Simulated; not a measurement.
# Bi2YIO4, revPBE: a self-consistent calculation at fixed positions

Program: an electronic-structure code (development build), plane waves with its own PAW datasets. The cell is strained, with displaced atoms. It was generated, and needn't be a real material.

## Input

Lengths are in Å, energies in eV and positions fractional. Keys for the starting density, mixing and convergence are left out.

```yaml
crystal:
  lattice:
    - [3.917416, -0.010573, -0.016667]
    - [-0.010573, 3.854765, -0.014959]
    - [-0.040846, -0.036659, 9.675284]
  atoms:
    - { symbol: Bi, position: [0.547215, 0.528409, 0.754572] }
    - { symbol: Bi, position: [0.509581, 0.557858, 0.257282] }
    - { symbol: "Y", position: [0.038733, 0.957091, 0.000472] }
    - { symbol: I, position: [0.93573, 0.981256, 0.480306] }
    - { symbol: O, position: [0.528412, 0.029624, 0.846671] }
    - { symbol: O, position: [0.009046, 0.49621, 0.85088] }
    - { symbol: O, position: [0.516875, 0.967816, 0.111873] }
    - { symbol: O, position: [0.071525, 0.523817, 0.104538] }
kpoints:
  mp_grid: { grid: [5, 5, 2], shift: [0.5, 0.0, 0.5] }
magnetization:
  spin_polarized: false
scf:
  occupations: { method: gaussian, width: 0.0104 }
  lower_state_search: "off"
hamiltonian:
  pseudopotentials: { kind: paw }
  xc: revpbe
basis:
  ecutwfc: 420
```

## Result

- Free energy: -38465.8464 eV per cell, -4808.2308 eV per atom (its zero depends on the PAW datasets)
- Energy extrapolated to zero smearing: -38465.8464 eV per cell
- Valence electrons: 82
- k-points at the start of the run: 25
- Spin: not polarised

Electrons near each atom are the smooth valence density's integral over a sphere (radii in Å: Bi 1.40, Y 1.40, I 1.40, O 0.95). The spheres may overlap, only waves up to 11 Å⁻¹ are summed, and the values aren't ionic charges.

| Atom | Electrons |
|---|---|
| Bi 1 | 12.99 |
| Bi 2 | 12.67 |
| Y 3 | 9.31 |
| I 4 | 15.13 |
| O 5 | 5.76 |
| O 6 | 5.76 |
| O 7 | 5.72 |
| O 8 | 5.75 |

Long-wave Fourier components of the smooth valence density, as the integral over the cell of the density times exp(-iG·r), in electrons:

| h k l | d, Å | Re | Im |
|---|---|---|---|
| 0 0 1 | 9.675 | 9.86 | 0.21 |
| 0 0 2 | 4.837 | -2.45 | 4.59 |
| 1 0 0 | 3.917 | -1.69 | 5.58 |
| 0 1 0 | 3.855 | -0.22 | 9.11 |
| 1 0 -1 | 3.642 | -1.19 | -6.53 |
| 1 0 1 | 3.620 | -7.25 | -7.61 |
| 0 1 -1 | 3.590 | -9.13 | 3.02 |
| 0 1 1 | 3.571 | -1.67 | -1.09 |
| 0 0 3 | 3.225 | -17.1 | -9.89 |
| 1 0 -2 | 3.057 | 33.8 | -2.70 |
| 1 0 2 | 3.032 | 27.2 | 1.05 |
| 0 1 -2 | 3.026 | 27.7 | -2.18 |
| 0 1 2 | 3.003 | 31.2 | 0.34 |
| 1 -1 0 | 2.755 | 10.3 | 4.44 |

This state isn't known to be the ground state.
